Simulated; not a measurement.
# F6CdHf, LDA: a self-consistent calculation at fixed positions

Program: an electronic-structure code (development build), plane waves with its own PAW datasets. The cell is a known structure type with other elements put in, then strained and with its atoms displaced. It was generated, and needn't be a real material.

## Input

Lengths are in Å, energies in eV and positions fractional. Keys for the starting density, mixing and convergence are left out.

```yaml
crystal:
  lattice:
    - [5.449027, -0.043982, -0.043851]
    - [-2.762603, 4.676614, 0.023674]
    - [-2.775907, 1.575313, 4.793925]
  atoms:
    - { symbol: F, position: [0.381936, 0.951917, 0.212335] }
    - { symbol: F, position: [0.04134, 0.224236, 0.207683] }
    - { symbol: F, position: [0.782498, 0.618706, 0.207578] }
    - { symbol: F, position: [0.620091, 0.041188, 0.793134] }
    - { symbol: F, position: [0.963792, 0.778882, 0.794206] }
    - { symbol: F, position: [0.222257, 0.397148, 0.787988] }
    - { symbol: Cd, position: [0.99331, 0.990795, 0.006717] }
    - { symbol: Hf, position: [0.496666, 0.494036, 0.498867] }
kpoints:
  mp_grid: { grid: [4, 4, 4], shift: [0.5, 0.0, 0.5] }
magnetization:
  spin_polarized: false
scf:
  occupations: { method: fermi_dirac }
  lower_state_search: "off"
hamiltonian:
  pseudopotentials: { kind: paw }
  xc: lda
basis:
  ecutwfc: 420
```

## Result

- Free energy: -28355.7924 eV per cell, -3544.4740 eV per atom (its zero depends on the PAW datasets)
- Energy extrapolated to zero smearing: -28355.7918 eV per cell
- Valence electrons: 88
- k-points at the start of the run: 32
- Spin: not polarised

Electrons near each atom are the smooth valence density's integral over a sphere (radii in Å: F 0.96, Cd 1.40, Hf 1.40). The spheres may overlap, only waves up to 11 Å⁻¹ are summed, and the values aren't ionic charges.

| Atom | Electrons |
|---|---|
| F 1 | 6.68 |
| F 2 | 6.68 |
| F 3 | 6.73 |
| F 4 | 6.71 |
| F 5 | 6.67 |
| F 6 | 6.65 |
| Cd 7 | 20.23 |
| Hf 8 | 23.16 |

Long-wave Fourier components of the smooth valence density, as its integral over the cell times exp(-iG·r), in electrons:

| h k l | d, Å | Re | Im |
|---|---|---|---|
| 0 0 1 | 4.771 | 5.37 | -0.86 |
| 1 -1 -1 | 4.515 | 0.81 | 1.13 |
| 0 1 0 | 4.425 | 0.25 | 0.90 |
| 1 0 0 | 4.421 | 1.03 | 0.06 |
| 1 0 -1 | 3.935 | 35.8 | 1.88 |
| 1 -1 0 | 3.923 | 35.0 | -0.08 |
| 0 1 1 | 3.903 | 35.3 | 1.12 |
| 1 -1 -2 | 2.875 | 31.6 | 0.40 |
| 0 1 -1 | 2.836 | 31.1 | 2.28 |
| 1 0 1 | 2.822 | 31.3 | 0.66 |
| 2 -1 -1 | 2.724 | 13.4 | 1.06 |
| 1 -2 -1 | 2.715 | 14.2 | -1.84 |
| 1 1 0 | 2.678 | 14.4 | 2.62 |
| 1 0 -2 | 2.455 | -7.05 | 1.90 |

This state isn't known to be the ground state.
